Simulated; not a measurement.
# O3VCu, r2SCAN: a self-consistent calculation at fixed positions

Program: an electronic-structure code (development build), plane waves with its own PAW datasets. The cell matches entry 1526340 of the Crystallography Open Database, at 0.977 times its volume per atom.

## Input

Lengths are in Å, energies in eV and positions fractional. Keys for the starting density, mixing and convergence are left out.

```yaml
crystal:
  lattice:
    - [4.92590054, 0.0, 0.0]
    - [2.35563339, 4.81483312, 0.0]
    - [-2.38750301, 1.13775146, 4.09771702]
  atoms:
    - { symbol: O, position: [0.3546, 0.2248, 0.9717] }
    - { symbol: V, position: [0.2087, 0.9368, 0.852] }
    - { symbol: O, position: [0.0112, 0.7636, 0.5628] }
    - { symbol: O, position: [0.2734, 0.7679, 0.2073] }
    - { symbol: Cu, position: [0.2214, 0.429, 0.3612] }
kpoints:
  mp_grid: { grid: [5, 4, 5], shift: [0.0, 0.5, 0.0] }
magnetization:
  spin_polarized: true
scf:
  occupations: { method: gaussian, width: 0.0582 }
hamiltonian:
  pseudopotentials: { kind: paw }
  xc: r2scan
basis:
  ecutwfc: 500
```

## Result

- Free energy: -11249.4076 eV per cell, -2249.8815 eV per atom (its zero depends on the PAW datasets)
- Energy extrapolated to zero smearing: -11249.4038 eV per cell
- Valence electrons: 50
- k-points at the start of the run: 50
- Spin: collinear
- Total spin moment of the cell: about 0.0 μB

Electrons near each atom are the smooth valence density's integral over a sphere (radii in Å: O 0.95, V 1.40, Cu 1.40). The spheres may overlap, only waves up to 11 Å⁻¹ are summed, and the values aren't ionic charges. The spin moments are the program's own, from other spheres that don't overlap.

| Atom | Electrons | Spin moment, μB |
|---|---|---|
| O 1 | 5.46 | -0.22 |
| V 2 | 12.82 | 0.59 |
| O 3 | 5.56 | -0.19 |
| O 4 | 5.57 | -0.20 |
| Cu 5 | 17.91 | -0.33 |

Long-wave Fourier components of the smooth valence density, as the integral over the cell of the density times exp(-iG·r), in electrons:

| h k l | d, Å | Re | Im |
|---|---|---|---|
| 0 1 0 | 4.639 | -3.65 | 2.25 |
| 0 0 1 | 4.098 | -2.79 | -6.71 |
| 1 0 -1 | 4.058 | 0.20 | -2.59 |
| 1 1 0 | 4.058 | -2.28 | 11.8 |
| 1 0 0 | 3.718 | 6.41 | -33.7 |
| 1 1 -1 | 3.598 | -6.35 | -21.1 |
| 0 1 1 | 3.584 | 10.3 | 15.3 |
| 0 1 -1 | 2.730 | 16.6 | -16.2 |
| 1 -1 -1 | 2.701 | -19.9 | -13.1 |
| 1 2 0 | 2.653 | 17.3 | -1.51 |
| 1 1 1 | 2.474 | 14.6 | -6.73 |
| 2 1 -1 | 2.462 | -13.1 | -4.28 |
| 1 0 -2 | 2.438 | -18.1 | 3.51 |
| 1 -1 0 | 2.378 | 1.33 | -0.64 |

This state isn't known to be the ground state.
